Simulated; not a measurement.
# Ge4Ce2, PBE: a self-consistent calculation at fixed positions

Program: an electronic-structure code (development build), plane waves with its own PAW datasets. The cell matches entry 1529991 of the Crystallography Open Database, at 1.048 times its volume per atom.

## Input

Lengths are in Å, energies in eV and positions fractional. Keys for the starting density, mixing and convergence are left out.

```yaml
crystal:
  lattice:
    - [-2.13820076, 2.13820076, 7.20284161]
    - [2.13820076, -2.13820076, 7.20284161]
    - [2.13820076, 2.13820076, -7.20284161]
  atoms:
    - { symbol: Ge, position: [0.415, 0.415, 0.0] }
    - { symbol: Ge, position: [0.165, 0.665, 0.5] }
    - { symbol: Ge, position: [0.335, 0.835, 0.5] }
    - { symbol: Ge, position: [0.585, 0.585, 0.0] }
    - { symbol: Ce, position: [0.0, 0.0, 0.0] }
    - { symbol: Ce, position: [0.75, 0.25, 0.5] }
kpoints:
  mp_grid: { grid: [5, 5, 6], shift: [0.5, 0.5, 0.5] }
magnetization:
  spin_polarized: true
scf:
  occupations: { method: fermi_dirac, width: 0.1145 }
hamiltonian:
  pseudopotentials: { kind: paw }
  xc: pbe
basis:
  ecutwfc: 420
```

## Result

- Free energy: -30334.6241 eV per cell, -5055.7707 eV per atom (its zero depends on the PAW datasets)
- Energy extrapolated to zero smearing: -30334.3690 eV per cell
- Valence electrons: 80
- k-points at the start of the run: 45
- Spin: collinear
- Total spin moment of the cell: about 1.3 μB

Electrons near each atom are the smooth valence density's integral over a sphere (radii in Å: Ge 1.40, Ce 1.40). The spheres may overlap, only waves up to 11 Å⁻¹ are summed, and the values aren't ionic charges. The spin moments are the program's own, from other spheres that don't overlap.

| Atom | Electrons | Spin moment, μB |
|---|---|---|
| Ge 1 | 13.26 | 0.00 |
| Ge 2 | 13.26 | 0.00 |
| Ge 3 | 13.26 | 0.00 |
| Ge 4 | 13.26 | 0.00 |
| Ce 5 | 9.32 | 0.61 |
| Ce 6 | 9.32 | 0.61 |

Long-wave Fourier components of the smooth valence density, as its integral over the cell times exp(-iG·r), in electrons:

| h k l | d, Å | Re | Im |
|---|---|---|---|
| 0 1 0 | 4.100 | -12.4 | 12.4 |
| 0 1 -1 | 4.100 | -12.4 | -12.4 |
| 1 0 0 | 4.100 | -12.4 | -12.4 |
| 1 0 -1 | 4.100 | -12.4 | 12.4 |
| 2 2 -2 | 3.601 | -10.9 | 0.00 |
| 1 2 -2 | 3.194 | 5.62 | -5.62 |
| 1 2 -1 | 3.194 | 5.62 | 5.62 |
| 2 1 -2 | 3.194 | 5.62 | 5.62 |
| 2 1 -1 | 3.194 | 5.62 | -5.62 |
| 0 2 -1 | 2.788 | 25.7 | 0.00 |
| 1 1 0 | 2.788 | 25.7 | 0.00 |
| 1 1 -2 | 2.788 | 25.7 | 0.00 |
| 2 0 -1 | 2.788 | 25.7 | 0.00 |
| 2 3 -3 | 2.389 | 17.7 | 17.7 |

This state isn't known to be the ground state. An open f shell has many self-consistent states, and a run often ends in a higher one.
